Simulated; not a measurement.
# I2O2Br2, r2SCAN: a self-consistent calculation at fixed positions

Program: an electronic-structure code (development build), plane waves with its own PAW datasets. The cell is strained, with displaced atoms. It was generated, and needn't be a real material.

## Input

Lengths are in Å, energies in eV and positions fractional. Keys for the starting density, mixing and convergence are left out.

```yaml
crystal:
  lattice:
    - [4.085814, -0.000754, -0.073916]
    - [-0.000673, 3.690168, -0.00665]
    - [-0.157891, -0.015929, 8.440023]
  atoms:
    - { symbol: I, position: [0.004713, 0.503736, 0.120531] }
    - { symbol: I, position: [0.509161, 0.003612, 0.887336] }
    - { symbol: O, position: [0.003404, 0.001984, 0.981285] }
    - { symbol: O, position: [0.500997, 0.489876, 0.016621] }
    - { symbol: Br, position: [0.983744, 0.003926, 0.336742] }
    - { symbol: Br, position: [0.50784, 0.505833, 0.663348] }
kpoints:
  mp_grid: { grid: [5, 5, 2], shift: [0.5, 0.0, 0.0] }
magnetization:
  spin_polarized: false
scf:
  occupations: { method: gaussian, width: 0.0107 }
  lower_state_search: "off"
hamiltonian:
  pseudopotentials: { kind: paw }
  xc: r2scan
basis:
  ecutwfc: 500
```

## Result

- Free energy: -21767.4924 eV per cell, -3627.9154 eV per atom (its zero depends on the PAW datasets)
- Energy extrapolated to zero smearing: -21767.4922 eV per cell
- Valence electrons: 60
- k-points at the start of the run: 26
- Spin: not polarised

Electrons near each atom are the smooth valence density's integral over a sphere (radii in Å: I 1.40, O 0.95, Br 1.40). The spheres may overlap, only waves up to 11 Å⁻¹ are summed, and the values aren't ionic charges.

| Atom | Electrons |
|---|---|
| I 1 | 15.20 |
| I 2 | 15.23 |
| O 3 | 5.72 |
| O 4 | 5.74 |
| Br 5 | 6.17 |
| Br 6 | 6.16 |

Long-wave Fourier components of the smooth valence density, as its integral over the cell times exp(-iG·r), in electrons:

| h k l | d, Å | Re | Im |
|---|---|---|---|
| 0 0 1 | 8.436 | 28.1 | -0.49 |
| 0 0 2 | 4.218 | 8.47 | -0.05 |
| 1 0 0 | 4.084 | -0.04 | 0.90 |
| 1 0 -1 | 3.730 | 0.13 | 21.0 |
| 0 1 0 | 3.690 | -0.04 | -0.31 |
| 1 0 1 | 3.624 | -0.85 | -20.8 |
| 0 1 -1 | 3.385 | 0.21 | -10.1 |
| 0 1 1 | 3.376 | 0.47 | 9.38 |
| 1 0 -2 | 2.989 | -0.04 | 12.6 |
| 1 0 2 | 2.881 | -1.88 | -12.8 |
| 0 0 3 | 2.812 | 2.00 | 0.97 |
| 0 1 -2 | 2.782 | 0.39 | -25.2 |
| 0 1 2 | 2.772 | 1.42 | 24.4 |
| 1 -1 0 | 2.739 | -5.47 | 0.33 |

This state isn't known to be the ground state.
